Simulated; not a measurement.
# B2Yb2Rh5Ir, PBE: a self-consistent calculation at fixed positions

Program: an electronic-structure code (development build), plane waves with its own PAW datasets. The cell is a crystal's, with a point defect. It was generated, and needn't be a real material.

## Input

Lengths are in Å, energies in eV and positions fractional. Keys for the starting density, mixing and convergence are left out.

```yaml
crystal:
  lattice:
    - [4.343682, -0.004038, -4.177261]
    - [0.016862, 4.193833, 0.0209]
    - [4.338223, 0.037762, 4.171802]
  atoms:
    - { symbol: B, position: [0.999728, 0.498723, 0.495779] }
    - { symbol: B, position: [0.490539, 0.510068, 0.004128] }
    - { symbol: Yb, position: [0.005799, 0.009493, 0.005491] }
    - { symbol: Yb, position: [0.50939, 0.006924, 0.507716] }
    - { symbol: Rh, position: [0.2446, 0.501382, 0.751317] }
    - { symbol: Rh, position: [0.752327, 0.498154, 0.248322] }
    - { symbol: Rh, position: [0.00208, 0.995291, 0.497971] }
    - { symbol: Rh, position: [0.496275, 0.998661, 0.00626] }
    - { symbol: Rh, position: [0.243587, 0.496966, 0.250859] }
    - { symbol: Ir, position: [0.751635, 0.502961, 0.749919] }
kpoints:
  mp_grid: { grid: [3, 4, 3], shift: [0.0, 0.5, 0.0] }
magnetization:
  spin_polarized: false
scf:
  occupations: { method: fermi_dirac }
  lower_state_search: "off"
hamiltonian:
  pseudopotentials: { kind: paw }
  xc: pbe
basis:
  ecutwfc: 420
```

## Result

- Free energy: -71857.2588 eV per cell, -7185.7259 eV per atom (its zero depends on the PAW datasets)
- Energy extrapolated to zero smearing: -71856.9292 eV per cell
- Valence electrons: 156
- k-points at the start of the run: 18
- Spin: not polarised

Electrons near each atom are the smooth valence density's integral over a sphere (radii in Å: B 1.15, Yb 1.40, Rh 1.40, Ir 1.40). The spheres may overlap, only waves up to 11 Å⁻¹ are summed, and the values aren't ionic charges.

| Atom | Electrons |
|---|---|
| B 1 | 3.43 |
| B 2 | 3.34 |
| Yb 3 | 22.12 |
| Yb 4 | 22.10 |
| Rh 5 | 16.31 |
| Rh 6 | 16.31 |
| Rh 7 | 16.39 |
| Rh 8 | 16.38 |
| Rh 9 | 16.44 |
| Ir 10 | 16.03 |

Long-wave Fourier components of the smooth valence density, as its integral over the cell times exp(-iG·r), in electrons:

| h k l | d, Å | Re | Im |
|---|---|---|---|
| 1 0 0 | 6.022 | 1.52 | -0.46 |
| 0 0 1 | 6.014 | 0.20 | -0.89 |
| 1 0 1 | 4.341 | 8.33 | -3.46 |
| 0 1 0 | 4.194 | 8.54 | -1.43 |
| 1 0 -1 | 4.174 | 7.65 | -0.61 |
| 0 1 1 | 3.461 | -0.82 | -0.05 |
| 1 -1 0 | 3.444 | -1.01 | 0.86 |
| 1 1 0 | 3.438 | -1.36 | 0.54 |
| 0 1 -1 | 3.420 | 0.52 | -0.79 |
| 1 1 1 | 3.028 | 13.0 | -4.84 |
| 2 0 0 | 3.011 | 14.7 | -3.82 |
| 0 0 2 | 3.007 | 14.6 | -3.24 |
| 1 -1 1 | 3.004 | 13.2 | -0.42 |
| 1 -1 -1 | 2.973 | 14.7 | 1.45 |

This state isn't known to be the ground state.
